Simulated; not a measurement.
# Pd2MgAl3, a composed functional: a self-consistent calculation at fixed positions

Program: an electronic-structure code (development build), plane waves with its own PAW datasets. The cell is a known structure type with other elements put in, at an estimated volume. It was generated, and needn't be a real material.

## Input

Lengths are in Å, energies in eV and positions fractional. Keys for the starting density, mixing and convergence are left out.

```yaml
crystal:
  lattice:
    - [2.599663, 4.502746, 0.0]
    - [-2.599663, 4.502746, 0.0]
    - [0.0, 0.0, 4.033855]
  atoms:
    - { symbol: Pd, position: [0.3333, 0.3334, 0.0] }
    - { symbol: Pd, position: [0.6666, 0.6667, 0.0] }
    - { symbol: Mg, position: [0.0, 0.0, 0.0] }
    - { symbol: Al, position: [0.5, 0.5, 0.5] }
    - { symbol: Al, position: [0.5, 0.0, 0.5] }
    - { symbol: Al, position: [0.0, 0.5, 0.5] }
kpoints:
  mp_grid: { grid: [4, 4, 5], shift: [0.0, 0.0, 0.0] }
magnetization:
  spin_polarized: false
scf:
  occupations: { method: fermi_dirac }
  lower_state_search: "off"
hamiltonian:
  pseudopotentials: { kind: paw }
  xc: { exchange: rpw86, correlation: pbe }
basis:
  ecutwfc: 420
```

## Result

- Free energy: -17616.6500 eV per cell, -2936.1083 eV per atom (its zero depends on the PAW datasets)
- Energy extrapolated to zero smearing: -17616.6150 eV per cell
- Valence electrons: 55
- k-points at the start of the run: 21
- Spin: not polarised

Electrons near each atom are the smooth valence density's integral over a sphere (radii in Å: Pd 1.40, Mg 1.40, Al 1.40). The spheres may overlap, only waves up to 11 Å⁻¹ are summed, and the values aren't ionic charges.

| Atom | Electrons |
|---|---|
| Pd 1 | 17.63 |
| Pd 2 | 17.63 |
| Mg 3 | 8.83 |
| Al 4 | 2.57 |
| Al 5 | 2.57 |
| Al 6 | 2.57 |

Long-wave Fourier components of the smooth valence density, as its integral over the cell times exp(-iG·r), in electrons:

| h k l | d, Å | Re | Im |
|---|---|---|---|
| 0 1 0 | 4.503 | -7.93 | 0.00 |
| 1 0 0 | 4.503 | -7.93 | 0.00 |
| 1 1 0 | 4.503 | -7.92 | 0.00 |
| 0 0 1 | 4.034 | 32.3 | 0.00 |
| 0 1 1 | 3.005 | -4.05 | 0.00 |
| 0 1 -1 | 3.005 | -4.05 | 0.00 |
| 1 0 1 | 3.005 | -4.05 | 0.00 |
| 1 0 -1 | 3.005 | -4.05 | 0.00 |
| 1 1 1 | 3.005 | -4.04 | 0.00 |
| 1 1 -1 | 3.005 | -4.04 | 0.00 |
| 1 -1 0 | 2.600 | 26.9 | 0.01 |
| 1 2 0 | 2.600 | 26.9 | -0.01 |
| 2 1 0 | 2.600 | 26.9 | 0.01 |
| 0 2 0 | 2.251 | -2.61 | 0.01 |

This state isn't known to be the ground state.
